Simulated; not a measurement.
# Cu2Eu2S2O2, PBEsol +U: a self-consistent calculation at fixed positions

Program: an electronic-structure code (development build), plane waves with its own PAW datasets. The cell is a known structure type with other elements put in, at an estimated volume. It was generated, and needn't be a real material.

## Input

Lengths are in Å, energies in eV and positions fractional. Keys for the starting density, mixing and convergence are left out.

```yaml
crystal:
  lattice:
    - [4.04732, 0.0, 0.0]
    - [0.0, 4.04732, 0.0]
    - [0.0, 0.0, 8.754672]
  atoms:
    - { symbol: Cu, position: [0.25, 0.75, 0.5], spin: 1.0 }
    - { symbol: Cu, position: [0.75, 0.25, 0.5], spin: 1.0 }
    - { symbol: Eu, position: [0.25, 0.25, 0.1398], spin: 7.0 }
    - { symbol: Eu, position: [0.75, 0.75, 0.8602], spin: 7.0 }
    - { symbol: S, position: [0.25, 0.25, 0.6698] }
    - { symbol: S, position: [0.75, 0.75, 0.3302] }
    - { symbol: O, position: [0.25, 0.75, 0.0] }
    - { symbol: O, position: [0.75, 0.25, 0.0] }
kpoints:
  mp_grid: { grid: [5, 5, 2], shift: [0.0, 0.0, 0.0] }
magnetization:
  spin_polarized: true
  magnetic_field: -48.76
scf:
  occupations: { method: fermi_dirac }
hamiltonian:
  pseudopotentials: { kind: paw }
  xc: pbesol
  hubbard:
    projectors: all-electron-ortho-atomic
    sites:
      - { species: Cu, l: d, u_eff: 6.34 }
      - { species: Eu, l: f, u_eff: 2.33 }
basis:
  ecutwfc: 420
```

## Result

- Free energy: -33404.2988 eV per cell, -4175.5374 eV per atom (its zero depends on the PAW datasets)
- Energy extrapolated to zero smearing: -33404.2190 eV per cell
- Valence electrons: 96
- k-points at the start of the run: 12
- Spin: collinear
- Total spin moment of the cell: about -12.3 μB

Electrons near each atom are the smooth valence density's integral over a sphere (radii in Å: Cu 1.40, Eu 1.40, S 1.32, O 0.95). The spheres may overlap, only waves up to 11 Å⁻¹ are summed, and the values aren't ionic charges. The spin moments are the program's own, from other spheres that don't overlap.

| Atom | Electrons | Spin moment, μB |
|---|---|---|
| Cu 1 | 18.36 | 0.02 |
| Cu 2 | 18.36 | 0.02 |
| Eu 3 | 14.73 | -6.14 |
| Eu 4 | 14.73 | -6.14 |
| S 5 | 5.26 | 0.05 |
| S 6 | 5.26 | 0.05 |
| O 7 | 5.64 | 0.14 |
| O 8 | 5.64 | 0.14 |

Long-wave Fourier components of the smooth valence density, as its integral over the cell times exp(-iG·r), in electrons:

| h k l | d, Å | Re | Im |
|---|---|---|---|
| 0 0 1 | 8.755 | -10.3 | 0.00 |
| 0 0 2 | 4.377 | 35.0 | 0.00 |
| 0 1 1 | 3.674 | -11.1 | 0.00 |
| 0 1 -1 | 3.674 | 11.1 | 0.00 |
| 1 0 1 | 3.674 | -11.1 | 0.00 |
| 1 0 -1 | 3.674 | 11.1 | 0.00 |
| 0 1 2 | 2.972 | -23.1 | 0.00 |
| 0 1 -2 | 2.972 | 23.1 | 0.00 |
| 1 0 2 | 2.972 | -23.1 | 0.00 |
| 1 0 -2 | 2.972 | 23.1 | 0.00 |
| 0 0 3 | 2.918 | -31.5 | 0.00 |
| 1 1 0 | 2.862 | 14.2 | 0.00 |
| 1 -1 0 | 2.862 | -14.2 | 0.00 |
| 1 1 1 | 2.720 | -28.5 | 0.00 |

This state isn't known to be the ground state.
